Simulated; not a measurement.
# Cl4Se3Nb2, PBE: a self-consistent calculation at fixed positions

Program: an electronic-structure code (development build), plane waves with its own PAW datasets. The cell is a crystal's, with a point defect. It was generated, and needn't be a real material.

## Input

Lengths are in Å, energies in eV and positions fractional. Keys for the starting density, mixing and convergence are left out.

```yaml
crystal:
  lattice:
    - [6.197087, 0.030042, -0.059726]
    - [-3.067277, 5.552531, 0.014198]
    - [-2.632702, 1.71027, 6.374245]
  atoms:
    - { symbol: Cl, position: [0.574607, 0.338986, 0.222593] }
    - { symbol: Cl, position: [0.44633, 0.64104, 0.790036] }
    - { symbol: Se, position: [0.922232, 0.102746, 0.666085] }
    - { symbol: Cl, position: [0.162166, 0.510888, 0.22757] }
    - { symbol: Cl, position: [0.841381, 0.492702, 0.781034] }
    - { symbol: Se, position: [0.264931, 0.047233, 0.851219] }
    - { symbol: Se, position: [0.734205, 0.941069, 0.149549] }
    - { symbol: Nb, position: [0.146234, 0.269204, 0.996702] }
    - { symbol: Nb, position: [0.880915, 0.758481, 0.998017] }
kpoints:
  mp_grid: { grid: [4, 4, 3], shift: [0.0, 0.5, 0.5] }
magnetization:
  spin_polarized: false
scf:
  occupations: { method: fermi_dirac }
  lower_state_search: "off"
hamiltonian:
  pseudopotentials: { kind: paw }
  xc: pbe
basis:
  ecutwfc: 420
```

## Result

- Free energy: -29837.3537 eV per cell, -3315.2615 eV per atom (its zero depends on the PAW datasets)
- Energy extrapolated to zero smearing: -29837.3434 eV per cell
- Valence electrons: 102
- k-points at the start of the run: 24
- Spin: not polarised

Electrons near each atom are the smooth valence density's integral over a sphere (radii in Å: Cl 1.28, Se 1.40, Nb 1.40). The spheres may overlap, only waves up to 11 Å⁻¹ are summed, and the values aren't ionic charges.

| Atom | Electrons |
|---|---|
| Cl 1 | 6.26 |
| Cl 2 | 6.32 |
| Se 3 | 15.33 |
| Cl 4 | 6.24 |
| Cl 5 | 6.26 |
| Se 6 | 15.38 |
| Se 7 | 15.04 |
| Nb 8 | 11.40 |
| Nb 9 | 11.50 |

Long-wave Fourier components of the smooth valence density, as its integral over the cell times exp(-iG·r), in electrons:

| h k l | d, Å | Re | Im |
|---|---|---|---|
| 0 0 1 | 6.353 | 36.2 | 12.6 |
| 0 1 0 | 5.377 | 19.0 | -7.56 |
| 1 0 0 | 5.286 | 18.9 | 6.04 |
| 1 -1 -1 | 5.091 | 5.50 | -12.1 |
| 1 -1 0 | 4.822 | 22.2 | 11.8 |
| 0 1 1 | 4.758 | 12.4 | 13.8 |
| 1 0 -1 | 4.636 | -7.12 | -14.4 |
| 0 1 -1 | 3.663 | -0.42 | -3.80 |
| 1 0 1 | 3.662 | 14.1 | 5.89 |
| 1 -1 -2 | 3.457 | -20.0 | -0.73 |
| 1 -1 1 | 3.211 | 18.8 | -0.42 |
| 1 1 0 | 3.199 | -5.89 | -0.17 |
| 0 0 2 | 3.177 | -11.8 | -8.19 |
| 1 -2 -1 | 3.165 | -4.95 | -2.76 |

This state isn't known to be the ground state.
